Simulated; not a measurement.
# CaSi6, r2SCAN: a self-consistent calculation at fixed positions

Program: an electronic-structure code (development build), plane waves with its own PAW datasets. The cell is a known structure type with other elements put in, at an estimated volume, with no exact symmetry. It was generated, and needn't be a real material.

## Input

Lengths are in Å, energies in eV and positions fractional. Keys for the starting density, mixing and convergence are left out.

```yaml
crystal:
  lattice:
    - [4.91845979, 0.02034325, 0.03362204]
    - [0.02034325, 4.85197335, 0.04907337]
    - [0.03362204, 0.04907337, 4.88075319]
  atoms:
    - { symbol: Ca, position: [0.511662, 0.499219, 0.484163] }
    - { symbol: Si, position: [0.039066, 0.000424, 0.301159] }
    - { symbol: Si, position: [0.978545, 0.998759, 0.712079] }
    - { symbol: Si, position: [0.332074, 0.987251, 0.991119] }
    - { symbol: Si, position: [0.729612, 0.983167, 0.039575] }
    - { symbol: Si, position: [0.985246, 0.278928, 0.993886] }
    - { symbol: Si, position: [0.018758, 0.72215, 0.03125] }
kpoints:
  mp_grid: { grid: [4, 4, 4], shift: [0.0, 0.0, 0.0] }
magnetization:
  spin_polarized: false
scf:
  occupations: { method: methfessel_paxton, width: 0.0149 }
  lower_state_search: "off"
hamiltonian:
  pseudopotentials: { kind: paw }
  xc: r2scan
basis:
  ecutwfc: 500
```

## Result

- Free energy: -5638.4277 eV per cell, -805.4897 eV per atom (its zero depends on the PAW datasets)
- Energy extrapolated to zero smearing: -5638.4276 eV per cell
- Valence electrons: 34
- k-points at the start of the run: 36
- Spin: not polarised

Electrons near each atom are the smooth valence density's integral over a sphere (radii in Å: Ca 1.40, Si 1.40). The spheres may overlap, only waves up to 11 Å⁻¹ are summed, and the values aren't ionic charges.

| Atom | Electrons |
|---|---|
| Ca 1 | 8.30 |
| Si 2 | 5.25 |
| Si 3 | 5.02 |
| Si 4 | 4.77 |
| Si 5 | 5.50 |
| Si 6 | 5.04 |
| Si 7 | 5.28 |

Long-wave Fourier components of the smooth valence density, as its integral over the cell times exp(-iG·r), in electrons:

| h k l | d, Å | Re | Im |
|---|---|---|---|
| 1 0 0 | 4.918 | 0.98 | 0.57 |
| 0 0 1 | 4.880 | 1.18 | -1.60 |
| 0 1 0 | 4.851 | 1.79 | 0.47 |
| 1 0 1 | 3.488 | 7.41 | 0.19 |
| 0 1 1 | 3.475 | 8.37 | 0.69 |
| 1 1 0 | 3.468 | 8.15 | -0.44 |
| 1 0 -1 | 3.441 | 7.60 | -0.64 |
| 1 -1 0 | 3.440 | 7.47 | -0.35 |
| 0 1 -1 | 3.406 | 7.37 | -0.08 |
| 1 1 1 | 2.859 | -6.23 | -0.02 |
| 1 -1 -1 | 2.818 | -6.18 | 1.12 |
| 1 -1 1 | 2.805 | -6.84 | 0.11 |
| 1 1 -1 | 2.795 | -6.23 | 0.94 |
| 2 0 0 | 2.459 | 6.14 | -0.47 |

This state isn't known to be the ground state.
